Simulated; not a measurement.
# Bi2Pd4O8Li2, r2SCAN: a self-consistent calculation at fixed positions

Program: an electronic-structure code (development build), plane waves with its own PAW datasets. The cell is a slab in vacuum. It was generated, and needn't be a real material.

## Input

Lengths are in Å, energies in eV and positions fractional. Keys for the starting density, mixing and convergence are left out.

```yaml
crystal:
  lattice:
    - [6.745512, 0.0, 0.0]
    - [0.004664, -4.163336, 0.0]
    - [0.0, 0.0, 22.17744493]
  atoms:
    - { symbol: Bi, position: [0.250508, 0.499893, 0.38327229] }
    - { symbol: Bi, position: [0.7388, 0.515284, 0.53204036] }
    - { symbol: Pd, position: [0.984311, 0.027711, 0.60944808] }
    - { symbol: Pd, position: [0.488515, 0.032301, 0.60974402] }
    - { symbol: Pd, position: [0.49387, 0.996564, 0.4581443] }
    - { symbol: Pd, position: [0.997959, 0.997534, 0.45923992] }
    - { symbol: O, position: [0.240114, 0.259796, 0.60308375] }
    - { symbol: O, position: [0.516694, 0.238559, 0.38335638] }
    - { symbol: O, position: [0.247692, 0.242686, 0.46434691] }
    - { symbol: O, position: [0.967114, 0.228135, 0.38469619] }
    - { symbol: O, position: [0.740424, 0.775056, 0.61672772] }
    - { symbol: O, position: [0.01831, 0.785776, 0.53589162] }
    - { symbol: O, position: [0.746901, 0.770458, 0.45075712] }
    - { symbol: O, position: [0.465783, 0.786682, 0.53339796] }
    - { symbol: Li, position: [0.748629, 0.497528, 0.38338306] }
    - { symbol: Li, position: [0.24699, 0.511976, 0.53547439] }
kpoints:
  mp_grid: { grid: [3, 4, 1], shift: [0.0, 0.5, 0.0] }
magnetization:
  spin_polarized: false
scf:
  occupations: { method: fermi_dirac }
  lower_state_search: "off"
hamiltonian:
  pseudopotentials: { kind: paw }
  xc: r2scan
efield:
  axis: 3
  dipole_correction: true
basis:
  ecutwfc: 500
```

## Result

- Free energy: -57716.0740 eV per cell, -3607.2546 eV per atom (its zero depends on the PAW datasets)
- Energy extrapolated to zero smearing: -57716.0621 eV per cell
- Valence electrons: 156
- k-points at the start of the run: 6
- Spin: not polarised

Electrons near each atom are the smooth valence density's integral over a sphere (radii in Å: Bi 1.40, Pd 1.40, O 0.95, Li 1.40). The spheres may overlap, only waves up to 11 Å⁻¹ are summed, and the values aren't ionic charges.

| Atom | Electrons |
|---|---|
| Bi 1 | 12.88 |
| Bi 2 | 12.99 |
| Pd 3 | 17.57 |
| Pd 4 | 17.51 |
| Pd 5 | 18.06 |
| Pd 6 | 18.03 |
| O 7 | 5.67 |
| O 8 | 5.71 |
| O 9 | 5.80 |
| O 10 | 5.68 |
| O 11 | 5.71 |
| O 12 | 5.79 |
| O 13 | 5.83 |
| O 14 | 5.80 |
| Li 15 | 3.74 |
| Li 16 | 4.20 |

Long-wave Fourier components of the smooth valence density, as its integral over the cell times exp(-iG·r), in electrons:

| h k l | d, Å | Re | Im |
|---|---|---|---|
| 0 0 1 | 22.177 | -134 | 4.35 |
| 0 0 2 | 11.089 | 78.4 | -5.53 |
| 0 0 3 | 7.393 | -16.3 | 1.64 |
| 1 0 0 | 6.745 | -0.93 | -0.13 |
| 1 0 1 | 6.454 | -6.51 | -1.20 |
| 1 0 -1 | 6.454 | 8.07 | -1.44 |
| 1 0 2 | 5.763 | 10.2 | 4.49 |
| 1 0 -2 | 5.763 | -11.0 | 4.87 |
| 0 0 4 | 5.544 | -26.2 | 6.95 |
| 1 0 3 | 4.983 | -8.55 | -7.52 |
| 1 0 -3 | 4.983 | 8.81 | -7.85 |
| 0 0 5 | 4.436 | 36.4 | -17.4 |
| 1 0 4 | 4.283 | 3.62 | 8.38 |
| 1 0 -4 | 4.283 | -3.73 | 8.50 |

This state isn't known to be the ground state.
